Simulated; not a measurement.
# Sr2ZnN2, PBE: a self-consistent calculation at fixed positions

Program: an electronic-structure code (development build), plane waves with its own PAW datasets. The cell matches entry 1005019 of the Crystallography Open Database, at 0.996 times its volume per atom.

## Input

Lengths are in Å, energies in eV and positions fractional. Keys for the starting density, mixing and convergence are left out.

```yaml
crystal:
  lattice:
    - [0.0, 3.851581, 0.0]
    - [3.851581, 0.0, 0.0]
    - [1.925791, 1.925791, -6.458749]
  atoms:
    - { symbol: Sr, position: [0.3409, 0.3409, 0.3182] }
    - { symbol: Sr, position: [0.6591, 0.6591, 0.6818] }
    - { symbol: Zn, position: [0.0, 0.0, 0.0] }
    - { symbol: "N", position: [0.1449, 0.1449, 0.7102] }
    - { symbol: "N", position: [0.8551, 0.8551, 0.2898] }
kpoints:
  mp_grid: { grid: [5, 5, 3], shift: [0.0, 0.0, 0.5] }
magnetization:
  spin_polarized: false
scf:
  occupations: { method: fermi_dirac }
  lower_state_search: "off"
hamiltonian:
  pseudopotentials: { kind: paw }
  xc: pbe
basis:
  ecutwfc: 420
```

## Result

- Free energy: -11178.2663 eV per cell, -2235.6533 eV per atom (its zero depends on the PAW datasets)
- Energy extrapolated to zero smearing: -11178.2654 eV per cell
- Valence electrons: 42
- k-points at the start of the run: 24
- Spin: not polarised

Electrons near each atom are the smooth valence density's integral over a sphere (radii in Å: Sr 1.40, Zn 1.40, N 1.02). The spheres may overlap, only waves up to 11 Å⁻¹ are summed, and the values aren't ionic charges.

| Atom | Electrons |
|---|---|
| Sr 1 | 8.10 |
| Sr 2 | 8.10 |
| Zn 3 | 11.87 |
| N 4 | 4.74 |
| N 5 | 4.74 |

Long-wave Fourier components of the smooth valence density, as its integral over the cell times exp(-iG·r), in electrons:

| h k l | d, Å | Re | Im |
|---|---|---|---|
| 0 0 1 | 6.459 | 1.70 | 0.00 |
| 0 1 0 | 3.691 | 8.09 | 0.00 |
| 0 1 1 | 3.691 | 8.09 | 0.00 |
| 1 0 0 | 3.691 | 8.09 | 0.00 |
| 1 0 1 | 3.691 | 8.09 | 0.00 |
| 0 0 2 | 3.229 | -4.79 | 0.00 |
| 0 1 2 | 2.871 | 10.8 | 0.00 |
| 0 1 -1 | 2.871 | 10.8 | 0.00 |
| 1 0 2 | 2.871 | 10.8 | 0.00 |
| 1 0 -1 | 2.871 | 10.8 | 0.00 |
| 1 1 1 | 2.724 | 22.5 | 0.00 |
| 1 -1 0 | 2.724 | 22.5 | 0.00 |
| 1 1 0 | 2.510 | 2.98 | 0.00 |
| 1 1 2 | 2.510 | 2.98 | 0.00 |

This state isn't known to be the ground state.
